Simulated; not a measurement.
# TlO2H2C4N4, PBE: a self-consistent calculation at fixed positions

Program: an electronic-structure code (development build), plane waves with its own PAW datasets. The system is an isolated atom, molecule or cluster in a periodic box.

## Input

Lengths are in Å, energies in eV and positions fractional. Keys for the starting density, mixing and convergence are left out.

```yaml
crystal:
  lattice:
    - [15.732986, 0.0, 0.0]
    - [0.0, 15.732986, 0.0]
    - [0.0, 0.0, 15.732986]
  atoms:
    - { symbol: Tl, position: [0.5, 0.5, 0.5] }
    - { symbol: O, position: [0.638081944, 0.5, 0.5] }
    - { symbol: H, position: [0.664141841, 0.5, 0.555933437] }
    - { symbol: O, position: [0.5, 0.638081944, 0.5] }
    - { symbol: H, position: [0.5, 0.664141841, 0.555933437] }
    - { symbol: C, position: [0.355315756, 0.5, 0.5] }
    - { symbol: "N", position: [0.281585316, 0.5, 0.5] }
    - { symbol: C, position: [0.5, 0.355315756, 0.5] }
    - { symbol: "N", position: [0.5, 0.281585316, 0.5] }
    - { symbol: C, position: [0.5, 0.5, 0.644684244] }
    - { symbol: "N", position: [0.5, 0.5, 0.718414684] }
    - { symbol: C, position: [0.5, 0.5, 0.355315756] }
    - { symbol: "N", position: [0.5, 0.5, 0.281585316] }
kpoints:
  mp_grid: { grid: [1, 1, 1], shift: [0.0, 0.0, 0.0] }
magnetization:
  spin_polarized: true
scf:
  occupations: { method: fermi_dirac }
hamiltonian:
  pseudopotentials: { kind: paw }
  xc: pbe
basis:
  ecutwfc: 420
```

## Result

- Free energy: -15134.4095 eV per cell, -1164.1853 eV per atom (its zero depends on the PAW datasets)
- Energy extrapolated to zero smearing: -15134.3117 eV per cell
- Valence electrons: 63
- k-points at the start of the run: 1
- Spin: collinear
- Total spin moment of the cell: about 2.0 μB

Electrons near each atom are the smooth valence density's integral over a sphere (radii in Å: Tl 1.40, O 0.95, H 0.66, C 1.06, N 1.02). The spheres may overlap, only waves up to 11 Å⁻¹ are summed, and the values aren't ionic charges. The spin moments are the program's own, from other spheres that don't overlap.

| Atom | Electrons | Spin moment, μB |
|---|---|---|
| Tl 1 | 11.44 | 0.10 |
| O 2 | 5.64 | 0.18 |
| H 3 | 1.03 | 0.00 |
| O 4 | 5.64 | 0.18 |
| H 5 | 1.03 | 0.00 |
| C 6 | 4.52 | 0.06 |
| N 7 | 5.17 | 0.04 |
| C 8 | 4.52 | 0.06 |
| N 9 | 5.17 | 0.04 |
| C 10 | 4.53 | 0.04 |
| N 11 | 5.17 | 0.02 |
| C 12 | 4.51 | 0.03 |
| N 13 | 5.17 | 0.01 |

Long-wave Fourier components of the smooth valence density, as its integral over the cell times exp(-iG·r), in electrons:

| h k l | d, Å | Re | Im |
|---|---|---|---|
| 0 0 1 | 15.733 | -50.5 | 0.50 |
| 0 1 0 | 15.733 | -53.7 | -2.69 |
| 1 0 0 | 15.733 | -53.7 | -2.69 |
| 0 1 1 | 11.125 | 41.4 | 2.26 |
| 0 1 -1 | 11.125 | 41.8 | 3.03 |
| 1 0 1 | 11.125 | 41.4 | 2.26 |
| 1 0 -1 | 11.125 | 41.8 | 3.03 |
| 1 1 0 | 11.125 | 44.6 | 5.23 |
| 1 -1 0 | 11.125 | 44.6 | 0.00 |
| 1 1 1 | 9.083 | -32.6 | -4.86 |
| 1 1 -1 | 9.083 | -33.3 | -5.42 |
| 1 -1 1 | 9.083 | -33.0 | 0.28 |
| 1 -1 -1 | 9.083 | -33.0 | -0.28 |
| 0 0 2 | 7.867 | 30.5 | -0.87 |

This state isn't known to be the ground state.
